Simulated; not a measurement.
# Bi2O9SrTa2, a composed functional: a self-consistent calculation at fixed positions

Program: an electronic-structure code (development build), plane waves with its own PAW datasets. The cell is strained, with displaced atoms. It was generated, and needn't be a real material.

## Input

Lengths are in Å, energies in eV and positions fractional. Keys for the starting density, mixing and convergence are left out.

```yaml
crystal:
  lattice:
    - [-1.98571372, 2.03676569, 12.72751485]
    - [1.97318356, -1.98693053, 12.71777384]
    - [1.9831299, 1.98434671, -12.71973096]
  atoms:
    - { symbol: Bi, position: [0.19695345, 0.20259379, 0.99513959] }
    - { symbol: Bi, position: [0.79288733, 0.80739153, 0.00072258] }
    - { symbol: O, position: [0.50916894, 0.49802183, 0.00414852] }
    - { symbol: O, position: [0.34442594, 0.34047789, 0.99105899] }
    - { symbol: O, position: [0.65303337, 0.6442243, 0.99490498] }
    - { symbol: Sr, position: [0.0042033, 0.00017625, 0.0050068] }
    - { symbol: O, position: [0.74325501, 0.24724043, 0.48834545] }
    - { symbol: O, position: [0.24841811, 0.75425807, 0.50249419] }
    - { symbol: O, position: [0.57266456, 0.07685628, 0.49750778] }
    - { symbol: O, position: [0.07390647, 0.5780367, 0.49845246] }
    - { symbol: O, position: [0.42999298, 0.9284542, 0.50810235] }
    - { symbol: O, position: [0.91989669, 0.42552037, 0.49184945] }
    - { symbol: Ta, position: [0.40066365, 0.40282582, 0.9771984] }
    - { symbol: Ta, position: [0.58577085, 0.5859018, 0.9992621] }
kpoints:
  mp_grid: { grid: [5, 5, 6], shift: [0.0, 0.5, 0.0] }
magnetization:
  spin_polarized: false
scf:
  occupations: { method: fermi_dirac }
  lower_state_search: "off"
hamiltonian:
  pseudopotentials: { kind: paw }
  xc: { exchange: { b88: 0.52, pbe: 0.48 }, correlation: pbe }
basis:
  ecutwfc: 420
```

## Result

- Free energy: -53413.4164 eV per cell, -3815.2440 eV per atom (its zero depends on the PAW datasets)
- Energy extrapolated to zero smearing: -53413.3929 eV per cell
- Valence electrons: 120
- k-points at the start of the run: 76
- Spin: not polarised

Electrons near each atom are the smooth valence density's integral over a sphere (radii in Å: Bi 1.40, O 0.95, Sr 1.40, Ta 1.40). The spheres may overlap, only waves up to 11 Å⁻¹ are summed, and the values aren't ionic charges.

| Atom | Electrons |
|---|---|
| Bi 1 | 12.50 |
| Bi 2 | 12.51 |
| O 3 | 5.68 |
| O 4 | 5.87 |
| O 5 | 5.91 |
| Sr 6 | 8.03 |
| O 7 | 5.62 |
| O 8 | 5.62 |
| O 9 | 5.78 |
| O 10 | 5.76 |
| O 11 | 5.78 |
| O 12 | 5.74 |
| Ta 13 | 12.32 |
| Ta 14 | 12.53 |

Long-wave Fourier components of the smooth valence density, as the integral over the cell of the density times exp(-iG·r), in electrons:

| h k l | d, Å | Re | Im |
|---|---|---|---|
| 1 1 -1 | 12.723 | 1.76 | 0.06 |
| 2 2 -2 | 6.361 | 5.36 | -0.67 |
| 3 3 -3 | 4.241 | -21.7 | 0.81 |
| 1 0 0 | 3.974 | -13.3 | -0.04 |
| 0 1 -1 | 3.969 | -13.3 | -0.13 |
| 1 0 -1 | 3.910 | -14.3 | 1.18 |
| 0 1 0 | 3.909 | -12.3 | -1.08 |
| 2 1 -1 | 3.639 | -2.99 | 0.27 |
| 1 2 -2 | 3.628 | -3.97 | 1.00 |
| 2 1 -2 | 3.587 | -3.57 | 0.03 |
| 1 2 -1 | 3.584 | -3.29 | 1.35 |
| 4 4 -4 | 3.181 | -11.6 | 1.01 |
| 3 2 -2 | 3.161 | 28.2 | 1.11 |
| 2 3 -3 | 3.149 | 28.8 | -0.88 |

This state isn't known to be the ground state.
